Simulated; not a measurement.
# NbPt3, r2SCAN: a self-consistent calculation at fixed positions

Program: an electronic-structure code (development build), plane waves with its own PAW datasets. The cell is a known structure type with other elements put in, then strained and with its atoms displaced. It was generated, and needn't be a real material.

## Input

Lengths are in Å, energies in eV and positions fractional. Keys for the starting density, mixing and convergence are left out.

```yaml
crystal:
  lattice:
    - [4.089393, -0.045104, -0.006847]
    - [-0.045104, 4.00244, 0.02966]
    - [-0.006847, 0.02966, 3.86678]
  atoms:
    - { symbol: Nb, position: [0.040027, 0.019556, 0.028353] }
    - { symbol: Pt, position: [0.974417, 0.50989, 0.497198] }
    - { symbol: Pt, position: [0.500478, 0.977383, 0.529791] }
    - { symbol: Pt, position: [0.444549, 0.54087, 0.104929] }
kpoints:
  mp_grid: { grid: [5, 5, 5], shift: [0.0, 0.5, 0.0] }
magnetization:
  spin_polarized: false
scf:
  occupations: { method: fermi_dirac }
  lower_state_search: "off"
hamiltonian:
  pseudopotentials: { kind: paw }
  xc: r2scan
basis:
  ecutwfc: 500
```

## Result

- Free energy: -42174.8265 eV per cell, -10543.7066 eV per atom (its zero depends on the PAW datasets)
- Energy extrapolated to zero smearing: -42174.7629 eV per cell
- Valence electrons: 67
- k-points at the start of the run: 63
- Spin: not polarised

Electrons near each atom are the smooth valence density's integral over a sphere (radii in Å: Nb 1.40, Pt 1.40). The spheres may overlap, only waves up to 11 Å⁻¹ are summed, and the values aren't ionic charges.

| Atom | Electrons |
|---|---|
| Nb 1 | 11.40 |
| Pt 2 | 17.29 |
| Pt 3 | 17.28 |
| Pt 4 | 17.42 |

Long-wave Fourier components of the smooth valence density, as the integral over the cell of the density times exp(-iG·r), in electrons:

| h k l | d, Å | Re | Im |
|---|---|---|---|
| 1 0 0 | 4.089 | -4.34 | -4.68 |
| 0 1 0 | 4.001 | -4.41 | 5.06 |
| 0 0 1 | 3.866 | -7.30 | -7.35 |
| 1 -1 0 | 2.892 | -5.63 | 4.33 |
| 1 1 0 | 2.828 | -4.36 | -3.80 |
| 1 0 -1 | 2.814 | 0.68 | -8.68 |
| 1 0 1 | 2.805 | -4.09 | -3.31 |
| 0 1 1 | 2.802 | -0.29 | 6.24 |
| 0 1 -1 | 2.760 | -2.65 | -7.57 |
| 1 -1 -1 | 2.331 | 23.2 | 9.94 |
| 1 -1 1 | 2.301 | 27.7 | -2.54 |
| 1 1 1 | 2.292 | 26.4 | -6.15 |
| 1 1 -1 | 2.274 | 25.4 | 7.57 |
| 2 0 0 | 2.044 | 21.3 | 4.48 |

This state isn't known to be the ground state.
